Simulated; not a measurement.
# Nd6Ga2N2, r2SCAN +U: a self-consistent calculation at fixed positions

Program: an electronic-structure code (development build), plane waves with its own PAW datasets. The cell matches entry 1523788 of the Crystallography Open Database, at 1.018 times its volume per atom.

## Input

Lengths are in Å, energies in eV and positions fractional. Keys for the starting density, mixing and convergence are left out.

```yaml
crystal:
  lattice:
    - [5.09361479, 5.09361479, 0.0]
    - [0.0, 5.09361479, 5.09361479]
    - [5.09361479, 0.0, 5.09361479]
  atoms:
    - { symbol: Nd, position: [0.0, 0.5, 0.0], spin: 3.0 }
    - { symbol: Nd, position: [0.5, 0.0, 0.5], spin: 3.0 }
    - { symbol: Nd, position: [0.0, 0.0, 0.5], spin: 3.0 }
    - { symbol: Nd, position: [0.5, 0.5, 0.0], spin: 3.0 }
    - { symbol: Nd, position: [0.0, 0.5, 0.5], spin: 3.0 }
    - { symbol: Nd, position: [0.5, 0.0, 0.0], spin: 3.0 }
    - { symbol: Ga, position: [0.25, 0.25, 0.25], spin: 0.0 }
    - { symbol: Ga, position: [0.75, 0.75, 0.75], spin: 0.0 }
    - { symbol: "N", position: [0.0, 0.0, 0.0], spin: 0.0 }
    - { symbol: "N", position: [0.5, 0.5, 0.5], spin: 0.0 }
kpoints:
  mp_grid: { grid: [3, 3, 3], shift: [0.0, 0.0, 0.0] }
magnetization:
  spin_polarized: true
scf:
  occupations: { method: fermi_dirac, width: 0.0874 }
hamiltonian:
  pseudopotentials: { kind: paw }
  xc: r2scan
  hubbard:
    projectors: all-electron-ortho-atomic
    sites: [{ species: Nd, l: f, u_eff: 6.01 }]
basis:
  ecutwfc: 500
```

## Result

- Free energy: -52407.9373 eV per cell, -5240.7937 eV per atom (its zero depends on the PAW datasets)
- Energy extrapolated to zero smearing: -52407.8567 eV per cell
- Valence electrons: 120
- k-points at the start of the run: 14 (the crystal's symmetry wasn't imposed)
- Spin: collinear
- Total spin moment of the cell: about 19.7 μB

Electrons near each atom are the smooth valence density's integral over a sphere (radii in Å: Nd 1.40, Ga 1.40, N 1.02). The spheres may overlap, only waves up to 11 Å⁻¹ are summed, and the values aren't ionic charges. The spin moments are the program's own, from other spheres that don't overlap.

| Atom | Electrons | Spin moment, μB |
|---|---|---|
| Nd 1 | 11.66 | 3.04 |
| Nd 2 | 11.66 | 3.04 |
| Nd 3 | 11.66 | 3.04 |
| Nd 4 | 11.66 | 3.04 |
| Nd 5 | 11.66 | 3.04 |
| Nd 6 | 11.66 | 3.04 |
| Ga 7 | 13.16 | -0.01 |
| Ga 8 | 13.16 | -0.01 |
| N 9 | 4.26 | -0.53 |
| N 10 | 4.26 | -0.53 |

Long-wave Fourier components of the smooth valence density, as its integral over the cell times exp(-iG·r), in electrons:

| h k l | d, Å | Re | Im |
|---|---|---|---|
| 1 1 0 | 5.094 | -34.5 | 0.00 |
| 0 1 1 | 5.094 | -34.5 | 0.00 |
| 1 0 1 | 5.094 | -34.5 | 0.00 |
| 1 2 1 | 3.602 | 12.6 | 0.00 |
| 1 -1 0 | 3.602 | 12.6 | 0.00 |
| 2 1 1 | 3.602 | 12.6 | 0.00 |
| 0 1 -1 | 3.602 | 12.6 | 0.00 |
| 1 0 -1 | 3.602 | 12.6 | 0.00 |
| 1 1 2 | 3.602 | 12.6 | 0.00 |
| 0 2 0 | 2.941 | 26.6 | 0.00 |
| 2 0 0 | 2.941 | 26.6 | 0.00 |
| 2 2 2 | 2.941 | 26.6 | 0.00 |
| 0 0 2 | 2.941 | 26.6 | 0.00 |
| 2 2 0 | 2.547 | 52.6 | 0.00 |

This state isn't known to be the ground state. An open f shell has many self-consistent states, and a run often ends in a higher one.
